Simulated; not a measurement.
# Pb2Bi2I2O4, r2SCAN: a self-consistent calculation at fixed positions

Program: an electronic-structure code (development build), plane waves with its own PAW datasets. The cell is a known structure type with other elements put in, then strained and with its atoms displaced. It was generated, and needn't be a real material.

## Input

Lengths are in Å, energies in eV and positions fractional. Keys for the starting density, mixing and convergence are left out.

```yaml
crystal:
  lattice:
    - [-5.675406, 0.325709, -0.106387]
    - [0.322699, -5.98174, -0.022907]
    - [2.95516, -0.137328, 6.616728]
  atoms:
    - { symbol: Pb, position: [0.379585, 0.738924, 0.767884] }
    - { symbol: Pb, position: [0.607797, 0.248149, 0.230229] }
    - { symbol: Bi, position: [0.07985, 0.757369, 0.182534] }
    - { symbol: Bi, position: [0.908342, 0.255617, 0.813782] }
    - { symbol: I, position: [0.755318, 0.761814, 0.48941] }
    - { symbol: I, position: [0.246344, 0.249191, 0.497489] }
    - { symbol: O, position: [0.759512, 0.996214, 0.002138] }
    - { symbol: O, position: [0.250654, 0.497263, 0.003295] }
    - { symbol: O, position: [0.244545, 0.001076, 0.982801] }
    - { symbol: O, position: [0.749858, 0.495426, 0.991207] }
kpoints:
  mp_grid: { grid: [4, 3, 3], shift: [0.5, 0.5, 0.0] }
magnetization:
  spin_polarized: false
scf:
  occupations: { method: gaussian, width: 0.1228 }
  lower_state_search: "off"
hamiltonian:
  pseudopotentials: { kind: paw }
  xc: r2scan
basis:
  ecutwfc: 500
```

## Result

- Free energy: -65994.1824 eV per cell, -6599.4182 eV per atom (its zero depends on the PAW datasets)
- Energy extrapolated to zero smearing: -65994.1824 eV per cell
- Valence electrons: 116
- k-points at the start of the run: 18
- Spin: not polarised

Electrons near each atom are the smooth valence density's integral over a sphere (radii in Å: Pb 1.40, Bi 1.40, I 1.40, O 0.95). The spheres may overlap, only waves up to 11 Å⁻¹ are summed, and the values aren't ionic charges.

| Atom | Electrons |
|---|---|
| Pb 1 | 11.80 |
| Pb 2 | 11.80 |
| Bi 3 | 12.54 |
| Bi 4 | 12.56 |
| I 5 | 15.16 |
| I 6 | 15.16 |
| O 7 | 5.57 |
| O 8 | 5.58 |
| O 9 | 5.55 |
| O 10 | 5.57 |

Long-wave Fourier components of the smooth valence density, as its integral over the cell times exp(-iG·r), in electrons:

| h k l | d, Å | Re | Im |
|---|---|---|---|
| 0 0 1 | 6.560 | 5.85 | -0.35 |
| 0 1 0 | 5.953 | 0.64 | -0.24 |
| 1 0 -1 | 5.258 | 1.40 | 0.00 |
| 1 0 0 | 5.118 | 4.63 | 0.06 |
| 0 1 -1 | 4.433 | -1.24 | 1.34 |
| 0 1 1 | 4.385 | -0.87 | -1.31 |
| 1 -1 -1 | 4.151 | -0.51 | 1.00 |
| 1 -1 0 | 4.100 | 3.35 | -0.06 |
| 1 1 -1 | 3.760 | 0.43 | -2.62 |
| 1 1 0 | 3.694 | -1.28 | 1.87 |
| 1 0 -2 | 3.522 | 8.01 | 0.10 |
| 1 0 1 | 3.397 | 7.75 | 0.33 |
| 0 0 2 | 3.280 | 13.2 | 2.56 |
| 1 -1 -2 | 3.115 | 47.7 | -0.34 |

This state isn't known to be the ground state.
